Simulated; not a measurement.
# Sn4Co4Er4, PBE: a self-consistent calculation at fixed positions

Program: an electronic-structure code (development build), plane waves with its own PAW datasets. The cell is strained, with displaced atoms. It was generated, and needn't be a real material.

## Input

Lengths are in Å, energies in eV and positions fractional. Keys for the starting density, mixing and convergence are left out.

```yaml
crystal:
  lattice:
    - [6.920391, -0.07085, 0.159332]
    - [-0.044853, 4.314795, -0.038045]
    - [0.167049, -0.063007, 7.231873]
  atoms:
    - { symbol: Sn, position: [0.753765, 0.24592, 0.6216] }
    - { symbol: Sn, position: [0.747408, 0.738219, 0.124711] }
    - { symbol: Sn, position: [0.267673, 0.255865, 0.879325] }
    - { symbol: Sn, position: [0.245288, 0.728083, 0.385918] }
    - { symbol: Co, position: [0.138082, 0.261313, 0.54459], spin: 3.0 }
    - { symbol: Co, position: [0.362097, 0.744633, 0.052666], spin: 3.0 }
    - { symbol: Co, position: [0.655399, 0.253475, 0.933599], spin: 3.0 }
    - { symbol: Co, position: [0.84836, 0.757206, 0.435462], spin: 3.0 }
    - { symbol: Er, position: [0.010862, 0.236696, 0.174508], spin: -3.0 }
    - { symbol: Er, position: [0.490342, 0.746817, 0.680192], spin: -3.0 }
    - { symbol: Er, position: [0.525003, 0.250434, 0.320536], spin: -3.0 }
    - { symbol: Er, position: [0.98261, 0.75169, 0.822664], spin: -3.0 }
kpoints:
  mp_grid: { grid: [3, 4, 3], shift: [0.0, 0.5, 0.5] }
magnetization:
  spin_polarized: true
scf:
  occupations: { method: fermi_dirac }
hamiltonian:
  pseudopotentials: { kind: paw }
  xc: pbe
basis:
  ecutwfc: 420
```

## Result

- Free energy: -92951.5070 eV per cell, -7745.9589 eV per atom (its zero depends on the PAW datasets)
- Energy extrapolated to zero smearing: -92951.1921 eV per cell
- Valence electrons: 212
- k-points at the start of the run: 18
- Spin: collinear

Electrons near each atom are the smooth valence density's integral over a sphere (radii in Å: Sn 1.40, Co 1.39, Er 1.40). The spheres may overlap, only waves up to 11 Å⁻¹ are summed, and the values aren't ionic charges. The spin moments are the program's own, from other spheres that don't overlap.

| Atom | Electrons | Spin moment, μB |
|---|---|---|
| Sn 1 | 12.79 | 0.00 |
| Sn 2 | 12.77 | 0.00 |
| Sn 3 | 12.68 | 0.00 |
| Sn 4 | 12.69 | 0.00 |
| Co 5 | 16.74 | -0.10 |
| Co 6 | 16.72 | -0.07 |
| Co 7 | 16.83 | -0.09 |
| Co 8 | 16.81 | -0.08 |
| Er 9 | 20.16 | -2.61 |
| Er 10 | 20.17 | -2.61 |
| Er 11 | 20.14 | -2.61 |
| Er 12 | 20.14 | -2.60 |

Long-wave Fourier components of the smooth valence density, as its integral over the cell times exp(-iG·r), in electrons:

| h k l | d, Å | Re | Im |
|---|---|---|---|
| 0 0 1 | 7.225 | 0.05 | -0.20 |
| 1 0 0 | 6.914 | -0.51 | 4.72 |
| 1 0 1 | 5.114 | -3.43 | -1.84 |
| 1 0 -1 | 4.885 | -4.26 | 1.96 |
| 0 1 0 | 4.314 | -2.29 | -0.04 |
| 0 1 -1 | 3.732 | 13.6 | 0.93 |
| 1 -1 0 | 3.693 | 1.28 | 3.89 |
| 0 1 1 | 3.677 | -12.4 | -0.10 |
| 1 1 0 | 3.627 | 2.96 | 1.16 |
| 0 0 2 | 3.613 | 3.72 | 4.09 |
| 2 0 0 | 3.457 | 11.2 | 0.15 |
| 1 -1 1 | 3.341 | -9.03 | -4.95 |
| 1 0 2 | 3.264 | 4.69 | -4.65 |
| 1 1 1 | 3.255 | 11.8 | -1.95 |

This state isn't known to be the ground state. An open f shell has many self-consistent states, and a run often ends in a higher one.
